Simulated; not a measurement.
# La2GeMgO6, PBE: a self-consistent calculation at fixed positions

Program: an electronic-structure code (development build), plane waves with its own PAW datasets. The cell is disordered. It was generated, and needn't be a real material.

## Input

Lengths are in Å, energies in eV and positions fractional. Keys for the starting density, mixing and convergence are left out.

```yaml
crystal:
  lattice:
    - [4.751229, 0.703914, -0.162053]
    - [-0.538183, 5.816688, -1.333724]
    - [-0.216022, -0.37923, 4.729066]
  atoms:
    - { symbol: La, position: [0.887251, 0.996038, 0.245306] }
    - { symbol: Ge, position: [0.204608, 0.030011, 0.781981] }
    - { symbol: Mg, position: [0.624028, 0.269872, 0.818528] }
    - { symbol: O, position: [0.263668, 0.49321, 0.903932] }
    - { symbol: O, position: [0.39076, 0.139537, 0.178916] }
    - { symbol: O, position: [0.402745, 0.971796, 0.39882] }
    - { symbol: O, position: [0.847035, 0.564203, 0.647591] }
    - { symbol: O, position: [0.030619, 0.321801, 0.028023] }
    - { symbol: O, position: [0.597565, 0.910049, 0.766153] }
    - { symbol: La, position: [0.345455, 0.56754, 0.438896] }
kpoints:
  mp_grid: { grid: [4, 3, 4], shift: [0.0, 0.5, 0.5] }
magnetization:
  spin_polarized: false
scf:
  occupations: { method: fermi_dirac }
  lower_state_search: "off"
hamiltonian:
  pseudopotentials: { kind: paw }
  xc: pbe
basis:
  ecutwfc: 420
```

## Result

- Free energy: -22118.9030 eV per cell, -2211.8903 eV per atom (its zero depends on the PAW datasets)
- Energy extrapolated to zero smearing: -22118.8122 eV per cell
- Valence electrons: 82
- k-points at the start of the run: 24
- Spin: not polarised

Electrons near each atom are the smooth valence density's integral over a sphere (radii in Å: La 1.40, Ge 1.40, Mg 1.40, O 0.95). The spheres may overlap, only waves up to 11 Å⁻¹ are summed, and the values aren't ionic charges.

| Atom | Electrons |
|---|---|
| La 1 | 8.30 |
| Ge 2 | 13.73 |
| Mg 3 | 9.41 |
| O 4 | 5.58 |
| O 5 | 5.70 |
| O 6 | 5.66 |
| O 7 | 5.47 |
| O 8 | 5.65 |
| O 9 | 5.68 |
| La 10 | 8.34 |

Long-wave Fourier components of the smooth valence density, as its integral over the cell times exp(-iG·r), in electrons:

| h k l | d, Å | Re | Im |
|---|---|---|---|
| 0 1 0 | 5.721 | 12.0 | -10.8 |
| 1 0 0 | 4.783 | -6.20 | -11.8 |
| 0 0 1 | 4.525 | 4.66 | 13.6 |
| 0 1 -1 | 4.193 | -0.59 | -12.2 |
| 1 1 0 | 3.736 | -4.30 | -3.34 |
| 1 -1 0 | 3.606 | -2.81 | -4.33 |
| 1 0 -1 | 3.419 | 5.95 | -0.15 |
| 1 1 -1 | 3.316 | -8.01 | 2.47 |
| 1 0 1 | 3.169 | 3.02 | -3.63 |
| 0 1 1 | 3.133 | 1.97 | -13.5 |
| 1 -1 1 | 3.012 | 11.6 | 0.46 |
| 0 2 0 | 2.861 | 18.1 | -2.42 |
| 0 2 -1 | 2.817 | -4.55 | 1.92 |
| 1 -1 -1 | 2.661 | -7.90 | 4.96 |

This state isn't known to be the ground state.
